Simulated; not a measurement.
# HfGe6Fe6, r2SCAN: a self-consistent calculation at fixed positions

Program: an electronic-structure code (development build), plane waves with its own PAW datasets. The cell matches entry 1008889 of the Crystallography Open Database, at 1.050 times its volume per atom.

## Input

Lengths are in Å, energies in eV and positions fractional. Keys for the starting density, mixing and convergence are left out.

```yaml
crystal:
  lattice:
    - [5.10683217, 0.0, 0.0]
    - [-2.55341608, 4.42264877, 0.0]
    - [0.0, 0.0, 8.14542271]
  symmetry: { detect: false, time_reversal: true }
  atoms:
    - { symbol: Hf, position: [0.0, 0.0, 0.0] }
    - { symbol: Ge, position: [0.3333, 0.6667, 0.5] }
    - { symbol: Ge, position: [0.6666, 0.3333, 0.5] }
    - { symbol: Ge, position: [0.3333, 0.6667, 0.0] }
    - { symbol: Ge, position: [0.6666, 0.3333, 0.0] }
    - { symbol: Ge, position: [0.0, 0.0, 0.341] }
    - { symbol: Ge, position: [0.0, 0.0, 0.659] }
    - { symbol: Fe, position: [0.5, 0.0, 0.248], spin: 4.0 }
    - { symbol: Fe, position: [0.5, 0.5, 0.248], spin: 4.0 }
    - { symbol: Fe, position: [0.0, 0.5, 0.248], spin: 4.0 }
    - { symbol: Fe, position: [0.0, 0.5, 0.752], spin: 4.0 }
    - { symbol: Fe, position: [0.5, 0.5, 0.752], spin: 4.0 }
    - { symbol: Fe, position: [0.5, 0.0, 0.752], spin: 4.0 }
kpoints:
  mp_grid: { grid: [4, 4, 3], shift: [0.0, 0.0, 0.5] }
magnetization:
  spin_polarized: true
scf:
  occupations: { method: fermi_dirac }
  lower_state_search: standard
hamiltonian:
  pseudopotentials: { kind: paw }
  xc: r2scan
basis:
  ecutwfc: 500
```

## Result

- Free energy: -68468.0967 eV per cell, -5266.7767 eV per atom (its zero depends on the PAW datasets)
- Energy extrapolated to zero smearing: -68468.0162 eV per cell
- Valence electrons: 206
- k-points at the start of the run: 26
- Spin: collinear

Electrons near each atom are the smooth valence density's integral over a sphere (radii in Å: Hf 1.40, Ge 1.40, Fe 1.40). The spheres may overlap, only waves up to 11 Å⁻¹ are summed, and the values aren't ionic charges. The spin moments are the program's own, from other spheres that don't overlap.

| Atom | Electrons | Spin moment, μB |
|---|---|---|
| Hf 1 | 23.93 | 0.00 |
| Ge 2 | 13.14 | 0.00 |
| Ge 3 | 13.14 | 0.00 |
| Ge 4 | 13.35 | 0.00 |
| Ge 5 | 13.35 | 0.00 |
| Ge 6 | 13.13 | 0.02 |
| Ge 7 | 13.13 | -0.02 |
| Fe 8 | 15.95 | -2.56 |
| Fe 9 | 15.95 | -2.56 |
| Fe 10 | 15.95 | -2.56 |
| Fe 11 | 15.95 | 2.56 |
| Fe 12 | 15.95 | 2.56 |
| Fe 13 | 15.95 | 2.56 |

Long-wave Fourier components of the smooth valence density, as its integral over the cell times exp(-iG·r), in electrons:

| h k l | d, Å | Re | Im |
|---|---|---|---|
| 0 0 1 | 8.145 | 11.3 | 0.00 |
| 0 1 0 | 4.423 | -5.88 | 0.00 |
| 1 0 0 | 4.423 | -5.89 | -0.01 |
| 1 -1 0 | 4.423 | -5.89 | -0.01 |
| 0 0 2 | 4.073 | -23.1 | 0.00 |
| 0 1 1 | 3.887 | 7.80 | 0.00 |
| 0 1 -1 | 3.887 | 7.80 | 0.00 |
| 1 0 1 | 3.887 | 7.80 | 0.00 |
| 1 0 -1 | 3.887 | 7.80 | 0.00 |
| 1 -1 1 | 3.887 | 7.80 | 0.00 |
| 1 -1 -1 | 3.887 | 7.80 | 0.00 |
| 0 1 2 | 2.996 | 12.9 | 0.00 |
| 0 1 -2 | 2.996 | 12.9 | 0.00 |
| 1 0 2 | 2.996 | 12.8 | -0.01 |

This state isn't known to be the ground state.
